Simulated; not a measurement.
# Mg3La3Ga3, PBE: a self-consistent calculation at fixed positions

Program: an electronic-structure code (development build), plane waves with its own PAW datasets. The cell is a known structure type with other elements put in, then strained and with its atoms displaced. It was generated, and needn't be a real material.

## Input

Lengths are in Å, energies in eV and positions fractional. Keys for the starting density, mixing and convergence are left out.

```yaml
crystal:
  lattice:
    - [3.920355, 6.283903, 0.094107]
    - [-3.984388, 6.320872, -0.0979]
    - [0.117022, -0.001335, 4.553048]
  atoms:
    - { symbol: Mg, position: [0.256688, 0.756674, 0.475618] }
    - { symbol: Mg, position: [0.754723, 0.988317, 0.516132] }
    - { symbol: Mg, position: [0.025396, 0.232836, 0.48293] }
    - { symbol: La, position: [0.564886, 0.43796, 0.997977] }
    - { symbol: La, position: [0.398544, 0.019298, 0.040733] }
    - { symbol: La, position: [0.014539, 0.55892, 0.008626] }
    - { symbol: Ga, position: [0.680571, 0.676749, 0.514201] }
    - { symbol: Ga, position: [0.342721, 0.298763, 0.490037] }
    - { symbol: Ga, position: [0.983836, 0.019443, 0.025842] }
kpoints:
  mp_grid: { grid: [3, 3, 4], shift: [0.0, 0.5, 0.5] }
magnetization:
  spin_polarized: false
scf:
  occupations: { method: fermi_dirac }
  lower_state_search: "off"
hamiltonian:
  pseudopotentials: { kind: paw }
  xc: pbe
basis:
  ecutwfc: 420
```

## Result

- Free energy: -35874.1769 eV per cell, -3986.0197 eV per atom (its zero depends on the PAW datasets)
- Energy extrapolated to zero smearing: -35874.1109 eV per cell
- Valence electrons: 102
- k-points at the start of the run: 18
- Spin: not polarised

Electrons near each atom are the smooth valence density's integral over a sphere (radii in Å: Mg 1.40, La 1.40, Ga 1.40). The spheres may overlap, only waves up to 11 Å⁻¹ are summed, and the values aren't ionic charges.

| Atom | Electrons |
|---|---|
| Mg 1 | 8.91 |
| Mg 2 | 8.95 |
| Mg 3 | 9.07 |
| La 4 | 8.22 |
| La 5 | 8.29 |
| La 6 | 8.22 |
| Ga 7 | 12.03 |
| Ga 8 | 12.16 |
| Ga 9 | 11.99 |

Long-wave Fourier components of the smooth valence density, as its integral over the cell times exp(-iG·r), in electrons:

| h k l | d, Å | Re | Im |
|---|---|---|---|
| 0 1 0 | 6.721 | 5.86 | -2.66 |
| 1 0 0 | 6.663 | 2.78 | -1.92 |
| 1 1 0 | 6.302 | -1.48 | -1.63 |
| 0 0 1 | 4.549 | -15.8 | -4.86 |
| 1 -1 0 | 3.949 | 19.9 | 4.92 |
| 0 1 -1 | 3.844 | 5.15 | 0.48 |
| 1 0 1 | 3.833 | 4.25 | -1.69 |
| 1 2 0 | 3.724 | 15.4 | 6.97 |
| 0 1 1 | 3.695 | 2.42 | -4.24 |
| 2 1 0 | 3.694 | 12.4 | -5.91 |
| 1 1 -1 | 3.689 | 12.9 | 1.62 |
| 1 1 1 | 3.688 | 10.7 | -1.24 |
| 1 0 -1 | 3.685 | 12.6 | 1.66 |
| 0 2 0 | 3.361 | -0.30 | -5.37 |

This state isn't known to be the ground state.
